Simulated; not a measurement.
# Se10Cr5Cu5, PBE: a self-consistent calculation at fixed positions

Program: an electronic-structure code (development build), plane waves with its own PAW datasets. The cell is a slab in vacuum. It was generated, and needn't be a real material.

## Input

Lengths are in Å, energies in eV and positions fractional. Keys for the starting density, mixing and convergence are left out.

```yaml
crystal:
  lattice:
    - [6.767708, 0.0, 0.0]
    - [1.093856, -3.446018, 0.0]
    - [0.0, 0.0, 24.467879]
  atoms:
    - { symbol: Se, position: [0.973605, 0.739468, 0.06336] }
    - { symbol: Se, position: [0.89755, 0.272948, 0.196091] }
    - { symbol: Se, position: [0.830419, 0.783162, 0.324031] }
    - { symbol: Se, position: [0.766247, 0.309716, 0.449759] }
    - { symbol: Se, position: [0.703108, 0.835604, 0.580345] }
    - { symbol: Se, position: [0.357659, 0.525069, 0.078071] }
    - { symbol: Se, position: [0.276153, 0.105447, 0.214171] }
    - { symbol: Se, position: [0.205867, 0.616972, 0.341039] }
    - { symbol: Se, position: [0.149562, 0.110416, 0.470892] }
    - { symbol: Se, position: [0.073795, 0.621712, 0.598502] }
    - { symbol: Cr, position: [0.206682, 0.16962, 0.033194] }
    - { symbol: Cr, position: [0.157322, 0.640778, 0.159602] }
    - { symbol: Cr, position: [0.069742, 0.187937, 0.293392] }
    - { symbol: Cr, position: [0.009126, 0.704119, 0.418] }
    - { symbol: Cr, position: [0.935975, 0.230252, 0.549403] }
    - { symbol: Cu, position: [0.713849, 0.38938, 0.101528] }
    - { symbol: Cu, position: [0.640154, 0.892656, 0.23074] }
    - { symbol: Cu, position: [0.596147, 0.40151, 0.359375] }
    - { symbol: Cu, position: [0.511455, 0.92471, 0.488629] }
    - { symbol: Cu, position: [0.452392, 0.438996, 0.611161] }
kpoints:
  mp_grid: { grid: [3, 5, 1], shift: [0.0, 0.5, 0.0] }
magnetization:
  spin_polarized: false
scf:
  occupations: { method: fermi_dirac }
  lower_state_search: "off"
hamiltonian:
  pseudopotentials: { kind: paw }
  xc: pbe
basis:
  ecutwfc: 420
```

## Result

- Free energy: -104698.0247 eV per cell, -5234.9012 eV per atom (its zero depends on the PAW datasets)
- Energy extrapolated to zero smearing: -104697.6743 eV per cell
- Valence electrons: 325
- k-points at the start of the run: 8
- Spin: not polarised

Electrons near each atom are the smooth valence density's integral over a sphere (radii in Å: Se 1.40, Cr 1.40, Cu 1.40). The spheres may overlap, only waves up to 11 Å⁻¹ are summed, and the values aren't ionic charges.

| Atom | Electrons |
|---|---|
| Se 1 | 15.24 |
| Se 2 | 15.20 |
| Se 3 | 15.33 |
| Se 4 | 15.27 |
| Se 5 | 15.29 |
| Se 6 | 15.47 |
| Se 7 | 15.42 |
| Se 8 | 15.49 |
| Se 9 | 15.37 |
| Se 10 | 15.28 |
| Cr 11 | 13.57 |
| Cr 12 | 13.56 |
| Cr 13 | 13.79 |
| Cr 14 | 13.74 |
| Cr 15 | 13.72 |
| Cu 16 | 18.35 |
| Cu 17 | 18.40 |
| Cu 18 | 18.42 |
| Cu 19 | 18.39 |
| Cu 20 | 18.27 |

Long-wave Fourier components of the smooth valence density, as the integral over the cell of the density times exp(-iG·r), in electrons:

| h k l | d, Å | Re | Im |
|---|---|---|---|
| 0 0 1 | 24.468 | -71.7 | -127 |
| 0 0 2 | 12.234 | 36.6 | -53.9 |
| 0 0 3 | 8.156 | -9.90 | 0.63 |
| 1 0 0 | 6.450 | 25.6 | 7.52 |
| 1 0 1 | 6.237 | 9.42 | -44.0 |
| 1 0 -1 | 6.237 | -1.74 | -2.51 |
| 0 0 4 | 6.117 | -20.6 | -46.6 |
| 1 0 2 | 5.706 | -6.24 | 1.54 |
| 1 0 -2 | 5.706 | 9.86 | -6.81 |
| 1 0 3 | 5.059 | -3.80 | -18.1 |
| 1 0 -3 | 5.059 | 5.59 | -6.37 |
| 0 0 5 | 4.894 | 17.8 | -23.4 |
| 1 0 4 | 4.439 | 7.48 | -15.3 |
| 1 0 -4 | 4.439 | 1.23 | -2.62 |

This state isn't known to be the ground state. Spin polarisation was switched off, and a magnetic state may lie much lower.
